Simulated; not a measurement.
# Ir2B2C, r2SCAN: a self-consistent calculation at fixed positions

Program: an electronic-structure code (development build), plane waves with its own PAW datasets. The cell is a known structure type with other elements put in, at an estimated volume. It was generated, and needn't be a real material.

## Input

Lengths are in Å, energies in eV and positions fractional. Keys for the starting density, mixing and convergence are left out.

```yaml
crystal:
  lattice:
    - [0.0, 2.810048, 0.0]
    - [2.810048, 0.0, 0.0]
    - [1.405024, 1.405024, -5.984451]
  atoms:
    - { symbol: Ir, position: [0.37347, 0.37347, 0.25306] }
    - { symbol: Ir, position: [0.62653, 0.62653, 0.74694] }
    - { symbol: B, position: [0.75, 0.25, 0.5] }
    - { symbol: B, position: [0.25, 0.75, 0.5] }
    - { symbol: C, position: [0.0, 0.0, 0.0] }
kpoints:
  mp_grid: { grid: [7, 7, 3], shift: [0.0, 0.0, 0.0] }
magnetization:
  spin_polarized: false
scf:
  occupations: { method: fermi_dirac }
  lower_state_search: "off"
hamiltonian:
  pseudopotentials: { kind: paw }
  xc: r2scan
basis:
  ecutwfc: 500
```

## Result

- Free energy: -24458.6387 eV per cell, -4891.7277 eV per atom (its zero depends on the PAW datasets)
- Energy extrapolated to zero smearing: -24458.5977 eV per cell
- Valence electrons: 44
- k-points at the start of the run: 44
- Spin: not polarised

Electrons near each atom are the smooth valence density's integral over a sphere (radii in Å: Ir 1.40, B 1.15, C 1.06). The spheres may overlap, only waves up to 11 Å⁻¹ are summed, and the values aren't ionic charges.

| Atom | Electrons |
|---|---|
| Ir 1 | 16.66 |
| Ir 2 | 16.66 |
| B 3 | 3.87 |
| B 4 | 3.87 |
| C 5 | 3.43 |

Long-wave Fourier components of the smooth valence density, as its integral over the cell times exp(-iG·r), in electrons:

| h k l | d, Å | Re | Im |
|---|---|---|---|
| 0 0 1 | 5.984 | -2.06 | 0.00 |
| 0 0 2 | 2.992 | -14.9 | 0.00 |
| 0 1 0 | 2.736 | -10.5 | 0.00 |
| 0 1 1 | 2.736 | -10.5 | 0.00 |
| 1 0 0 | 2.736 | -10.5 | 0.00 |
| 1 0 1 | 2.736 | -10.5 | 0.00 |
| 0 1 2 | 2.297 | 12.1 | 0.00 |
| 0 1 -1 | 2.297 | 12.1 | 0.00 |
| 1 0 2 | 2.297 | 12.1 | 0.00 |
| 1 0 -1 | 2.297 | 12.1 | 0.00 |
| 0 0 3 | 1.995 | 1.15 | 0.00 |
| 1 1 1 | 1.987 | 11.2 | 0.00 |
| 1 -1 0 | 1.987 | 11.3 | 0.00 |
| 1 1 0 | 1.886 | 1.53 | 0.00 |

This state isn't known to be the ground state.
